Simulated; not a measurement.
# Cu2I2, PBE +U: a self-consistent calculation at fixed positions

Program: an electronic-structure code (development build), plane waves with its own PAW datasets. The cell is strained, with displaced atoms. It was generated, and needn't be a real material.

## Input

Lengths are in Å, energies in eV and positions fractional. Keys for the starting density, mixing and convergence are left out.

```yaml
crystal:
  lattice:
    - [4.064988, -0.013362, -0.072244]
    - [-2.044066, 3.570747, 0.114631]
    - [-0.118842, 0.149127, 7.022628]
  atoms:
    - { symbol: Cu, position: [0.454788, 0.650665, 0.011906], spin: 1, spin_axis: [-0.7335, -0.45084, -0.50865] }
    - { symbol: Cu, position: [0.648278, 0.255796, 0.52107], spin: 1, spin_axis: [0.39904, 0.62383, -0.67201] }
    - { symbol: I, position: [0.334093, 0.625114, 0.437358] }
    - { symbol: I, position: [0.751787, 0.354711, 0.868184] }
kpoints:
  mp_grid: { grid: [5, 5, 3], shift: [0.5, 0.0, 0.5] }
magnetization:
  noncollinear: true
  spin_orbit: false
scf:
  occupations: { method: gaussian, width: 0.0383 }
hamiltonian:
  pseudopotentials: { kind: paw }
  xc: pbe
  hubbard:
    projectors: all-electron-ortho-atomic
    sites: [{ species: Cu, l: d, u_eff: 1.4 }]
basis:
  ecutwfc: 420
```

## Result

- Free energy: -28275.7094 eV per cell, -7068.9273 eV per atom (its zero depends on the PAW datasets)
- Energy extrapolated to zero smearing: -28275.7094 eV per cell
- Valence electrons: 72
- k-points at the start of the run: 75
- Spin: spinor wavefunctions, with every site's spin moment under 0.01 μB

Electrons near each atom are the smooth valence density's integral over a sphere (radii in Å: Cu 1.40, I 1.40). The spheres may overlap, only waves up to 11 Å⁻¹ are summed, and the values aren't ionic charges.

| Atom | Electrons |
|---|---|
| Cu 1 | 18.45 |
| Cu 2 | 18.92 |
| I 3 | 15.29 |
| I 4 | 15.26 |

Eigenvalues of the Hubbard occupation matrices (spin and orbital together):

- Cu 1 3d: 0.99 0.99 0.99 0.99 0.99 0.99 0.99 0.99 1.00 1.00
- Cu 2 3d: 0.98 0.98 0.99 0.99 0.99 0.99 0.99 0.99 0.99 0.99

Long-wave Fourier components of the smooth valence density, as its integral over the cell times exp(-iG·r), in electrons:

| h k l | d, Å | Re | Im |
|---|---|---|---|
| 0 0 1 | 7.014 | -3.64 | 6.40 |
| 0 1 0 | 3.562 | -24.9 | -3.90 |
| 1 -1 0 | 3.538 | -19.0 | 9.10 |
| 1 0 0 | 3.521 | -29.8 | 9.68 |
| 0 0 2 | 3.507 | 37.4 | 13.1 |
| 0 1 1 | 3.232 | 6.38 | 13.0 |
| 1 -1 -1 | 3.226 | 2.39 | 16.7 |
| 1 0 -1 | 3.158 | 12.7 | -2.50 |
| 1 0 1 | 3.136 | -13.5 | 1.44 |
| 0 1 -1 | 3.122 | -17.4 | 15.6 |
| 1 -1 1 | 3.095 | 23.9 | 2.62 |
| 1 -1 -2 | 2.557 | -5.53 | 17.2 |
| 0 1 2 | 2.555 | -11.6 | -5.63 |
| 1 0 -2 | 2.496 | -22.3 | -0.28 |

This state isn't known to be the ground state.
